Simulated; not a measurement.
# DyH2, PBE: a self-consistent calculation at fixed positions

Program: an electronic-structure code (development build), plane waves with its own PAW datasets. The cell is strained, with displaced atoms. It was generated, and needn't be a real material.

## Input

Lengths are in Å, energies in eV and positions fractional. Keys for the starting density, mixing and convergence are left out.

```yaml
crystal:
  lattice:
    - [-0.006689, 2.612971, 2.612767]
    - [2.621661, -0.004906, 2.610983]
    - [2.618828, 2.608355, -0.002073]
  atoms:
    - { symbol: Dy, position: [0.043542, 0.995325, 0.953779] }
    - { symbol: H, position: [0.247257, 0.230868, 0.242728] }
    - { symbol: H, position: [0.739775, 0.735698, 0.752396] }
kpoints:
  mp_grid: { grid: [6, 6, 6], shift: [0.0, 0.5, 0.5] }
magnetization:
  spin_polarized: false
scf:
  occupations: { method: fermi_dirac }
  lower_state_search: "off"
hamiltonian:
  pseudopotentials: { kind: paw }
  xc: pbe
basis:
  ecutwfc: 420
```

## Result

- Free energy: -10635.3324 eV per cell, -3545.1108 eV per atom (its zero depends on the PAW datasets)
- Energy extrapolated to zero smearing: -10634.9638 eV per cell
- Valence electrons: 22
- k-points at the start of the run: 108
- Spin: not polarised

Electrons near each atom are the smooth valence density's integral over a sphere (radii in Å: Dy 1.40, H 0.66). The spheres may overlap, only waves up to 11 Å⁻¹ are summed, and the values aren't ionic charges.

| Atom | Electrons |
|---|---|
| Dy 1 | 17.94 |
| H 2 | 0.69 |
| H 3 | 0.70 |

Long-wave Fourier components of the smooth valence density, as the integral over the cell of the density times exp(-iG·r), in electrons:

| h k l | d, Å | Re | Im |
|---|---|---|---|
| 1 0 0 | 3.026 | 12.2 | -3.43 |
| 0 1 0 | 3.024 | 12.8 | 0.38 |
| 0 0 1 | 3.019 | 12.2 | 3.64 |
| 1 1 1 | 3.016 | 12.7 | 0.59 |
| 0 1 1 | 2.624 | 9.48 | 3.44 |
| 1 0 1 | 2.613 | 10.0 | 0.11 |
| 1 1 0 | 2.613 | 9.70 | -2.98 |
| 1 -1 0 | 1.855 | 8.39 | -2.41 |
| 1 0 -1 | 1.853 | 7.51 | -4.18 |
| 1 2 1 | 1.850 | 8.66 | 0.82 |
| 1 1 2 | 1.848 | 8.25 | 2.74 |
| 0 1 -1 | 1.848 | 8.43 | -1.95 |
| 2 1 1 | 1.848 | 8.48 | -1.59 |
| 1 -1 -1 | 1.583 | 5.10 | -3.41 |

This state isn't known to be the ground state. Spin polarisation was switched off, and a magnetic state may lie much lower.
